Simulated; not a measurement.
# Ta8Al2C6, a composed functional: a self-consistent calculation at fixed positions

Program: an electronic-structure code (development build), plane waves with its own PAW datasets. The cell is strained, with displaced atoms. It was generated, and needn't be a real material.

## Input

Lengths are in Å, energies in eV and positions fractional. Keys for the starting density, mixing and convergence are left out.

```yaml
crystal:
  lattice:
    - [1.528818, 2.648428, -0.051919]
    - [-1.593042, 2.685507, 0.027978]
    - [-0.618966, -0.107079, 23.855823]
  atoms:
    - { symbol: Ta, position: [0.324164, 0.356709, 0.052888] }
    - { symbol: Ta, position: [0.671574, 0.657908, 0.550181] }
    - { symbol: Ta, position: [0.343068, 0.327646, 0.44533] }
    - { symbol: Ta, position: [0.623129, 0.678741, 0.941203] }
    - { symbol: Ta, position: [0.005384, 0.022813, 0.157108] }
    - { symbol: Ta, position: [0.00624, 0.993513, 0.660474] }
    - { symbol: Ta, position: [0.000649, 0.981422, 0.340973] }
    - { symbol: Ta, position: [0.001392, 0.991739, 0.842138] }
    - { symbol: Al, position: [0.369747, 0.332417, 0.253164] }
    - { symbol: Al, position: [0.709209, 0.64611, 0.748032] }
    - { symbol: C, position: [0.649978, 0.647985, 0.106629] }
    - { symbol: C, position: [0.334294, 0.345711, 0.609744] }
    - { symbol: C, position: [0.653087, 0.702713, 0.397834] }
    - { symbol: C, position: [0.400912, 0.297004, 0.893976] }
    - { symbol: C, position: [0.025173, 0.978247, 0.002284] }
    - { symbol: C, position: [0.032396, 0.95949, 0.499835] }
kpoints:
  mp_grid: { grid: [7, 7, 1], shift: [0.5, 0.5, 0.5] }
magnetization:
  spin_polarized: false
scf:
  occupations: { method: fermi_dirac, width: 0.1328 }
  lower_state_search: "off"
hamiltonian:
  pseudopotentials: { kind: paw }
  xc: { exchange: { slater: 0.73, pbe: 0.27 }, correlation: lda }
basis:
  ecutwfc: 420
```

## Result

- Free energy: -80715.3773 eV per cell, -5044.7111 eV per atom (its zero depends on the PAW datasets)
- Energy extrapolated to zero smearing: -80715.2096 eV per cell
- Valence electrons: 134
- k-points at the start of the run: 25
- Spin: not polarised

Electrons near each atom are the smooth valence density's integral over a sphere (radii in Å: Ta 1.40, Al 1.40, C 1.06). The spheres may overlap, only waves up to 11 Å⁻¹ are summed, and the values aren't ionic charges.

| Atom | Electrons |
|---|---|
| Ta 1 | 11.87 |
| Ta 2 | 11.76 |
| Ta 3 | 11.92 |
| Ta 4 | 11.91 |
| Ta 5 | 11.57 |
| Ta 6 | 11.58 |
| Ta 7 | 11.51 |
| Ta 8 | 11.60 |
| Al 9 | 2.27 |
| Al 10 | 2.31 |
| C 11 | 4.20 |
| C 12 | 4.08 |
| C 13 | 4.21 |
| C 14 | 4.34 |
| C 15 | 4.12 |
| C 16 | 4.23 |

Long-wave Fourier components of the smooth valence density, as the integral over the cell of the density times exp(-iG·r), in electrons:

| h k l | d, Å | Re | Im |
|---|---|---|---|
| 0 0 1 | 23.831 | 0.02 | 0.28 |
| 0 0 2 | 11.916 | 24.0 | 1.15 |
| 0 0 3 | 7.944 | -0.95 | -0.76 |
| 0 0 4 | 5.958 | -21.0 | 1.07 |
| 0 0 5 | 4.766 | -3.72 | -0.99 |
| 0 0 6 | 3.972 | 13.3 | -1.36 |
| 0 0 7 | 3.405 | -0.26 | -0.32 |
| 0 0 8 | 2.979 | -15.4 | -3.97 |
| 0 1 0 | 2.721 | 11.2 | 1.62 |
| 0 1 1 | 2.715 | -3.10 | -0.52 |
| 0 1 -1 | 2.691 | 2.92 | -1.08 |
| 0 1 2 | 2.676 | -16.4 | 2.98 |
| 1 1 0 | 2.666 | 13.3 | 0.04 |
| 1 0 0 | 2.664 | 8.78 | -1.65 |

This state isn't known to be the ground state.
